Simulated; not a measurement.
# In4Au2Hf2, PBE: a self-consistent calculation at fixed positions

Program: an electronic-structure code (development build), plane waves with its own PAW datasets. The cell is a known structure type with other elements put in, at an estimated volume. It was generated, and needn't be a real material.

## Input

Lengths are in Å, energies in eV and positions fractional. Keys for the starting density, mixing and convergence are left out.

```yaml
crystal:
  lattice:
    - [4.428381, 0.0, 0.0]
    - [2.214191, -5.214884, 0.0]
    - [0.0, 0.0, -7.371967]
  atoms:
    - { symbol: In, position: [0.36418, 0.27164, 0.94871] }
    - { symbol: In, position: [0.63582, 0.72836, 0.44871] }
    - { symbol: In, position: [0.63582, 0.72836, 0.05129] }
    - { symbol: In, position: [0.36418, 0.27164, 0.55129] }
    - { symbol: Au, position: [0.78843, 0.42314, 0.75] }
    - { symbol: Au, position: [0.21157, 0.57686, 0.25] }
    - { symbol: Hf, position: [0.07451, 0.85098, 0.75] }
    - { symbol: Hf, position: [0.92549, 0.14902, 0.25] }
kpoints:
  mp_grid: { grid: [5, 4, 3], shift: [0.5, 0.0, 0.5] }
magnetization:
  spin_polarized: false
scf:
  occupations: { method: fermi_dirac }
  lower_state_search: "off"
hamiltonian:
  pseudopotentials: { kind: paw }
  xc: pbe
basis:
  ecutwfc: 420
```

## Result

- Free energy: -80132.9381 eV per cell, -10016.6173 eV per atom (its zero depends on the PAW datasets)
- Energy extrapolated to zero smearing: -80132.8369 eV per cell
- Valence electrons: 142
- k-points at the start of the run: 22
- Spin: not polarised

Electrons near each atom are the smooth valence density's integral over a sphere (radii in Å: In 1.40, Au 1.40, Hf 1.40). The spheres may overlap, only waves up to 11 Å⁻¹ are summed, and the values aren't ionic charges.

| Atom | Electrons |
|---|---|
| In 1 | 11.62 |
| In 2 | 11.62 |
| In 3 | 11.62 |
| In 4 | 11.62 |
| Au 5 | 18.05 |
| Au 6 | 18.05 |
| Hf 7 | 23.72 |
| Hf 8 | 23.72 |

Long-wave Fourier components of the smooth valence density, as its integral over the cell times exp(-iG·r), in electrons:

| h k l | d, Å | Re | Im |
|---|---|---|---|
| 0 1 0 | 5.215 | -7.63 | 0.00 |
| 0 1 1 | 4.257 | -7.62 | 0.00 |
| 0 1 -1 | 4.257 | 7.62 | 0.00 |
| 1 0 0 | 4.076 | 18.6 | 0.00 |
| 1 1 0 | 4.076 | 18.6 | 0.00 |
| 0 0 2 | 3.686 | -37.8 | 0.00 |
| 1 0 1 | 3.567 | -0.49 | 0.00 |
| 1 0 -1 | 3.567 | 0.49 | 0.00 |
| 1 1 1 | 3.567 | 0.49 | 0.00 |
| 1 1 -1 | 3.567 | -0.49 | 0.00 |
| 0 1 2 | 3.010 | -2.91 | 0.00 |
| 0 1 -2 | 3.010 | -2.91 | 0.00 |
| 1 2 0 | 2.735 | 14.4 | 0.00 |
| 1 -1 0 | 2.735 | 14.4 | 0.00 |

This state isn't known to be the ground state.
